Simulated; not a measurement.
# Bi2Mg2Ba, PBE: a self-consistent calculation at fixed positions

Program: an electronic-structure code (development build), plane waves with its own PAW datasets. The cell is strained, with displaced atoms. It was generated, and needn't be a real material.

## Input

Lengths are in Å, energies in eV and positions fractional. Keys for the starting density, mixing and convergence are left out.

```yaml
crystal:
  lattice:
    - [2.399688, 4.1356, -0.000186]
    - [-2.516535, 4.203061, -0.015709]
    - [0.026255, -0.015522, 8.422453]
  atoms:
    - { symbol: Bi, position: [0.332709, 0.333568, 0.261963] }
    - { symbol: Bi, position: [0.64961, 0.668052, 0.737095] }
    - { symbol: Mg, position: [0.342464, 0.333421, 0.62768] }
    - { symbol: Mg, position: [0.668567, 0.669371, 0.380871] }
    - { symbol: Ba, position: [0.989642, 0.013426, 0.001079] }
kpoints:
  mp_grid: { grid: [4, 4, 2], shift: [0.0, 0.5, 0.5] }
magnetization:
  spin_polarized: false
scf:
  occupations: { method: gaussian, width: 0.274 }
  lower_state_search: "off"
hamiltonian:
  pseudopotentials: { kind: paw }
  xc: pbe
basis:
  ecutwfc: 420
```

## Result

- Free energy: -34593.3819 eV per cell, -6918.6764 eV per atom (its zero depends on the PAW datasets)
- Energy extrapolated to zero smearing: -34593.3817 eV per cell
- Valence electrons: 60
- k-points at the start of the run: 16
- Spin: not polarised

Electrons near each atom are the smooth valence density's integral over a sphere (radii in Å: Bi 1.40, Mg 1.40, Ba 1.40). The spheres may overlap, only waves up to 11 Å⁻¹ are summed, and the values aren't ionic charges.

| Atom | Electrons |
|---|---|
| Bi 1 | 13.00 |
| Bi 2 | 13.02 |
| Mg 3 | 8.82 |
| Mg 4 | 8.81 |
| Ba 5 | 7.36 |

Long-wave Fourier components of the smooth valence density, as the integral over the cell of the density times exp(-iG·r), in electrons:

| h k l | d, Å | Re | Im |
|---|---|---|---|
| 0 0 1 | 8.422 | -7.09 | 0.28 |
| 0 1 0 | 4.286 | -13.1 | -0.34 |
| 0 0 2 | 4.211 | -15.3 | -0.21 |
| 1 0 0 | 4.183 | -14.4 | 0.00 |
| 1 1 0 | 4.168 | -12.1 | -0.27 |
| 0 1 -1 | 3.831 | 18.9 | -0.60 |
| 0 1 1 | 3.809 | 3.34 | -0.94 |
| 1 0 1 | 3.752 | 4.14 | -1.55 |
| 1 0 -1 | 3.741 | 18.4 | 1.28 |
| 1 1 -1 | 3.741 | 2.90 | -1.09 |
| 1 1 1 | 3.730 | 18.6 | 1.13 |
| 0 1 -2 | 3.015 | 21.3 | 0.24 |
| 0 1 2 | 2.993 | 0.87 | 0.45 |
| 1 0 2 | 2.973 | 1.68 | 1.90 |

This state isn't known to be the ground state.
